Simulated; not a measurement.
# Br6Rh2, a composed functional: a self-consistent calculation at fixed positions

Program: an electronic-structure code (development build), plane waves with its own PAW datasets. The cell is a known structure type with other elements put in, then strained and with its atoms displaced. It was generated, and needn't be a real material.

## Input

Lengths are in Å, energies in eV and positions fractional. Keys for the starting density, mixing and convergence are left out.

```yaml
crystal:
  lattice:
    - [6.611455, -0.013587, -0.026153]
    - [-3.317494, 5.710343, -0.004357]
    - [-0.024137, -0.018579, 6.066586]
  atoms:
    - { symbol: Br, position: [0.291105, 0.986459, 0.234126] }
    - { symbol: Br, position: [0.30752, 0.318501, 0.77138] }
    - { symbol: Br, position: [0.013488, 0.333534, 0.259022] }
    - { symbol: Br, position: [0.71476, 0.007979, 0.779308] }
    - { symbol: Br, position: [0.70005, 0.701946, 0.220822] }
    - { symbol: Br, position: [0.009044, 0.71335, 0.751363] }
    - { symbol: Rh, position: [0.016323, 0.022343, 0.011142] }
    - { symbol: Rh, position: [0.030581, 0.024003, 0.48916] }
kpoints:
  mp_grid: { grid: [3, 3, 3], shift: [0.0, 0.5, 0.5] }
magnetization:
  spin_polarized: false
scf:
  occupations: { method: fermi_dirac, width: 0.049 }
  lower_state_search: "off"
hamiltonian:
  pseudopotentials: { kind: paw }
  xc: { exchange: r2scan, correlation: pbe }
basis:
  ecutwfc: 500
```

## Result

- Free energy: -29588.0475 eV per cell, -3698.5059 eV per atom (its zero depends on the PAW datasets)
- Energy extrapolated to zero smearing: -29588.0475 eV per cell
- Valence electrons: 76
- k-points at the start of the run: 14
- Spin: not polarised

Electrons near each atom are the smooth valence density's integral over a sphere (radii in Å: Br 1.40, Rh 1.40). The spheres may overlap, only waves up to 11 Å⁻¹ are summed, and the values aren't ionic charges.

| Atom | Electrons |
|---|---|
| Br 1 | 6.23 |
| Br 2 | 6.13 |
| Br 3 | 6.09 |
| Br 4 | 6.15 |
| Br 5 | 6.10 |
| Br 6 | 6.08 |
| Rh 7 | 16.41 |
| Rh 8 | 16.08 |

Long-wave Fourier components of the smooth valence density, as the integral over the cell of the density times exp(-iG·r), in electrons:

| h k l | d, Å | Re | Im |
|---|---|---|---|
| 0 0 1 | 6.066 | 3.09 | -2.06 |
| 1 -1 0 | 5.730 | 33.0 | 0.24 |
| 1 0 0 | 5.710 | 33.6 | -4.87 |
| 0 1 0 | 5.703 | 32.0 | -3.23 |
| 1 0 -1 | 4.178 | -0.12 | 3.57 |
| 1 -1 -1 | 4.174 | 1.47 | 2.06 |
| 0 1 -1 | 4.168 | 0.57 | 1.75 |
| 1 -1 1 | 4.158 | 0.77 | 0.31 |
| 0 1 1 | 4.143 | 1.22 | -0.53 |
| 1 0 1 | 4.137 | -1.39 | -0.07 |
| 2 -1 0 | 3.306 | 12.6 | -3.11 |
| 1 -2 0 | 3.302 | 13.0 | 1.96 |
| 1 1 0 | 3.290 | 13.2 | -5.59 |
| 0 0 2 | 3.033 | 4.21 | 0.56 |

This state isn't known to be the ground state.
